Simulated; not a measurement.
# S6P2, HSE06: a self-consistent calculation at fixed positions

Program: an electronic-structure code (development build), plane waves with its own PAW datasets. The system is an isolated atom, molecule or cluster in a periodic box.

## Input

Lengths are in Å, energies in eV and positions fractional. Keys for the starting density, mixing and convergence are left out.

```yaml
crystal:
  lattice:
    - [13.650741, 0.0, 0.0]
    - [0.0, 13.650741, 0.0]
    - [0.0, 0.0, 13.650741]
  atoms:
    - { symbol: S, position: [0.369953371, 0.479027856, 0.432228151] }
    - { symbol: S, position: [0.596139068, 0.522636227, 0.729924763] }
    - { symbol: S, position: [0.407774249, 0.368817947, 0.694814046] }
    - { symbol: S, position: [0.55831819, 0.632846135, 0.467338868] }
    - { symbol: S, position: [0.595245094, 0.388455168, 0.475600213] }
    - { symbol: S, position: [0.370847345, 0.613208915, 0.686552701] }
    - { symbol: P, position: [0.5, 0.5, 0.5] }
    - { symbol: P, position: [0.466092439, 0.501664083, 0.662152914] }
kpoints:
  mp_grid: { grid: [1, 1, 1], shift: [0, 0, 0] }
magnetization:
  spin_polarized: false
scf:
  occupations: { method: fermi_dirac }
hamiltonian:
  pseudopotentials: { kind: paw }
  xc: hse06
basis:
  ecutwfc: 420
```

## Result

- Free energy: -6922.7393 eV per cell, -865.3424 eV per atom (its zero depends on the PAW datasets)
- Valence electrons: 46
- k-points at the start of the run: 1
- Spin: not polarised

Electrons near each atom are the smooth valence density's integral over a sphere (radii in Å: S 1.32, P 1.39). The spheres may overlap, only waves up to 11 Å⁻¹ are summed, and the values aren't ionic charges.

| Atom | Electrons |
|---|---|
| S 1 | 5.21 |
| S 2 | 5.22 |
| S 3 | 5.21 |
| S 4 | 5.21 |
| S 5 | 5.21 |
| S 6 | 5.21 |
| P 7 | 5.50 |
| P 8 | 5.50 |

Long-wave Fourier components of the smooth valence density, as its integral over the cell times exp(-iG·r), in electrons:

| h k l | d, Å | Re | Im |
|---|---|---|---|
| 0 0 1 | 13.651 | -28.6 | 16.0 |
| 0 1 0 | 13.651 | -37.4 | 0.20 |
| 1 0 0 | 13.651 | -36.9 | -3.95 |
| 0 1 1 | 9.652 | 22.8 | -12.9 |
| 0 1 -1 | 9.652 | 23.4 | 12.9 |
| 1 0 1 | 9.652 | 26.8 | -11.4 |
| 1 0 -1 | 9.652 | 19.9 | 14.1 |
| 1 1 0 | 9.652 | 30.0 | 3.05 |
| 1 -1 0 | 9.652 | 30.1 | 3.38 |
| 1 1 1 | 7.881 | -20.8 | 9.00 |
| 1 1 -1 | 7.881 | -17.3 | -12.1 |
| 1 -1 1 | 7.881 | -19.6 | 8.25 |
| 1 -1 -1 | 7.881 | -17.5 | -12.5 |
| 0 0 2 | 6.825 | 2.68 | -4.35 |

This state isn't known to be the ground state.
